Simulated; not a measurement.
# TeBr6K2, PBE: a self-consistent calculation at fixed positions

Program: an electronic-structure code (development build), plane waves with its own PAW datasets. The cell is a known structure type with other elements put in, at an estimated volume. It was generated, and needn't be a real material.

## Input

Lengths are in Å, energies in eV and positions fractional. Keys for the starting density, mixing and convergence are left out.

```yaml
crystal:
  lattice:
    - [0.0, 5.32651, 5.32651]
    - [5.32651, 0.0, 5.32651]
    - [5.32651, 5.32651, 0.0]
  atoms:
    - { symbol: Te, position: [0.0, 0.0, 0.0] }
    - { symbol: Br, position: [0.761, 0.239, 0.239] }
    - { symbol: Br, position: [0.239, 0.761, 0.239] }
    - { symbol: Br, position: [0.239, 0.761, 0.761] }
    - { symbol: Br, position: [0.761, 0.239, 0.761] }
    - { symbol: Br, position: [0.239, 0.239, 0.761] }
    - { symbol: Br, position: [0.761, 0.761, 0.239] }
    - { symbol: K, position: [0.25, 0.25, 0.25] }
    - { symbol: K, position: [0.75, 0.75, 0.75] }
kpoints:
  mp_grid: { grid: [3, 3, 3], shift: [0.0, 0.0, 0.0] }
magnetization:
  spin_polarized: false
scf:
  occupations: { method: cold, width: 0.0369 }
  lower_state_search: "off"
hamiltonian:
  pseudopotentials: { kind: paw }
  xc: pbe
basis:
  ecutwfc: 420
```

## Result

- Free energy: -26762.7701 eV per cell, -2973.6411 eV per atom (its zero depends on the PAW datasets)
- Energy extrapolated to zero smearing: -26762.7701 eV per cell
- Valence electrons: 76
- k-points at the start of the run: 4
- Spin: not polarised

Electrons near each atom are the smooth valence density's integral over a sphere (radii in Å: Te 1.40, Br 1.40, K 1.40). The spheres may overlap, only waves up to 11 Å⁻¹ are summed, and the values aren't ionic charges.

| Atom | Electrons |
|---|---|
| Te 1 | 14.17 |
| Br 2 | 6.13 |
| Br 3 | 6.13 |
| Br 4 | 6.13 |
| Br 5 | 6.13 |
| Br 6 | 6.13 |
| Br 7 | 6.13 |
| K 8 | 7.77 |
| K 9 | 7.77 |

Long-wave Fourier components of the smooth valence density, as its integral over the cell times exp(-iG·r), in electrons:

| h k l | d, Å | Re | Im |
|---|---|---|---|
| 0 1 0 | 6.151 | 15.9 | 0.00 |
| 1 0 0 | 6.151 | 15.9 | 0.00 |
| 1 1 1 | 6.151 | 15.9 | 0.00 |
| 0 0 1 | 6.151 | 15.9 | 0.00 |
| 0 1 1 | 5.327 | 9.53 | 0.00 |
| 1 0 1 | 5.327 | 9.53 | 0.00 |
| 1 1 0 | 5.327 | 9.53 | 0.00 |
| 1 -1 0 | 3.766 | 14.8 | 0.00 |
| 1 2 1 | 3.766 | 14.8 | 0.00 |
| 2 1 1 | 3.766 | 14.8 | 0.00 |
| 0 1 -1 | 3.766 | 14.8 | 0.00 |
| 1 0 -1 | 3.766 | 14.8 | 0.00 |
| 1 1 2 | 3.766 | 14.8 | 0.00 |
| 0 2 1 | 3.212 | 9.30 | 0.00 |

This state isn't known to be the ground state.
